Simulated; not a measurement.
# AgSi2, a composed functional: a self-consistent calculation at fixed positions

Program: an electronic-structure code (development build), plane waves with its own PAW datasets. The cell is a crystal's, with a point defect. It was generated, and needn't be a real material.

## Input

Lengths are in Å, energies in eV and positions fractional. Keys for the starting density, mixing and convergence are left out.

```yaml
crystal:
  lattice:
    - [1.823731, 3.190892, -0.010804]
    - [-1.842501, 3.201728, -0.004]
    - [-0.007395, -0.009288, 3.984583]
  atoms:
    - { symbol: Ag, position: [0.989173, 0.008932, 0.986184] }
    - { symbol: Si, position: [0.329123, 0.330062, 0.48016] }
    - { symbol: Si, position: [0.66507, 0.66212, 0.501965] }
kpoints:
  mp_grid: { grid: [6, 6, 5], shift: [0.5, 0.0, 0.5] }
magnetization:
  spin_polarized: false
scf:
  occupations: { method: fermi_dirac }
  lower_state_search: "off"
hamiltonian:
  pseudopotentials: { kind: paw }
  xc: { exchange: { pbe: 0.23, slater: 0.77 }, correlation: pbesol }
basis:
  ecutwfc: 420
```

## Result

- Free energy: -8667.1999 eV per cell, -2889.0666 eV per atom (its zero depends on the PAW datasets)
- Energy extrapolated to zero smearing: -8667.1764 eV per cell
- Valence electrons: 27
- k-points at the start of the run: 90
- Spin: not polarised

Electrons near each atom are the smooth valence density's integral over a sphere (radii in Å: Ag 1.40, Si 1.40). The spheres may overlap, only waves up to 11 Å⁻¹ are summed, and the values aren't ionic charges.

| Atom | Electrons |
|---|---|
| Ag 1 | 18.10 |
| Si 2 | 4.00 |
| Si 3 | 4.01 |

Long-wave Fourier components of the smooth valence density, as its integral over the cell times exp(-iG·r), in electrons:

| h k l | d, Å | Re | Im |
|---|---|---|---|
| 0 0 1 | 3.985 | 10.9 | 1.07 |
| 1 1 0 | 3.196 | 11.9 | 0.10 |
| 0 1 0 | 3.188 | 11.8 | -0.77 |
| 1 0 0 | 3.172 | 11.8 | 0.87 |
| 1 1 -1 | 2.499 | 11.3 | -0.82 |
| 0 1 1 | 2.491 | 11.3 | 0.37 |
| 1 0 -1 | 2.489 | 11.4 | -0.23 |
| 0 1 -1 | 2.488 | 11.2 | -1.55 |
| 1 1 1 | 2.488 | 11.3 | 1.12 |
| 1 0 1 | 2.475 | 11.0 | 1.69 |
| 0 0 2 | 1.992 | 8.43 | 1.47 |
| 1 2 0 | 1.847 | 7.13 | -0.34 |
| 2 1 0 | 1.838 | 7.00 | 0.57 |
| 1 -1 0 | 1.833 | 6.93 | 0.91 |

This state isn't known to be the ground state.
